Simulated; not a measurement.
# Sm4In2, a composed functional: a self-consistent calculation at fixed positions

Program: an electronic-structure code (development build), plane waves with its own PAW datasets. The cell is strained, with displaced atoms. It was generated, and needn't be a real material.

## Input

Lengths are in Å, energies in eV and positions fractional. Keys for the starting density, mixing and convergence are left out.

```yaml
crystal:
  lattice:
    - [2.778481, 4.841582, -0.023464]
    - [-2.819321, 4.865161, 0.013559]
    - [-0.046201, -0.007137, 7.019145]
  atoms:
    - { symbol: Sm, position: [0.315337, 0.337236, 0.768036] }
    - { symbol: Sm, position: [0.673292, 0.667223, 0.241123] }
    - { symbol: In, position: [0.338831, 0.321752, 0.251166] }
    - { symbol: In, position: [0.679611, 0.681746, 0.738072] }
    - { symbol: Sm, position: [0.019463, 0.974513, 0.003457] }
    - { symbol: Sm, position: [0.010921, 0.996212, 0.483112] }
kpoints:
  mp_grid: { grid: [4, 4, 3], shift: [0.0, 0.5, 0.0] }
magnetization:
  spin_polarized: false
scf:
  occupations: { method: fermi_dirac }
  lower_state_search: standard
hamiltonian:
  pseudopotentials: { kind: paw }
  xc: { exchange: r2scan, correlation: pbe }
basis:
  ecutwfc: 500
```

## Result

- Free energy: -44234.1518 eV per cell, -7372.3586 eV per atom (its zero depends on the PAW datasets)
- Energy extrapolated to zero smearing: -44233.8838 eV per cell
- Valence electrons: 90
- k-points at the start of the run: 24
- Spin: not polarised

Electrons near each atom are the smooth valence density's integral over a sphere (radii in Å: Sm 1.40, In 1.40). The spheres may overlap, only waves up to 11 Å⁻¹ are summed, and the values aren't ionic charges.

| Atom | Electrons |
|---|---|
| Sm 1 | 13.68 |
| Sm 2 | 13.69 |
| In 3 | 11.52 |
| In 4 | 11.51 |
| Sm 5 | 13.68 |
| Sm 6 | 13.66 |

Long-wave Fourier components of the smooth valence density, as its integral over the cell times exp(-iG·r), in electrons:

| h k l | d, Å | Re | Im |
|---|---|---|---|
| 0 0 1 | 7.019 | 1.47 | -1.88 |
| 0 1 0 | 4.867 | 2.90 | 2.52 |
| 1 1 0 | 4.853 | -1.56 | 0.46 |
| 1 0 0 | 4.831 | 3.73 | -2.12 |
| 0 1 1 | 4.019 | 0.93 | -1.05 |
| 1 0 -1 | 4.003 | -3.31 | -2.07 |
| 1 1 -1 | 3.996 | 2.32 | 4.67 |
| 1 1 1 | 3.988 | -3.27 | -0.92 |
| 0 1 -1 | 3.980 | -2.30 | 1.80 |
| 1 0 1 | 3.957 | 2.43 | -1.42 |
| 0 0 2 | 3.509 | -17.2 | 1.58 |
| 0 1 2 | 2.861 | 34.0 | 2.54 |
| 1 0 -2 | 2.856 | 26.4 | -3.20 |
| 1 1 -2 | 2.847 | 36.6 | -1.79 |

This state isn't known to be the ground state.
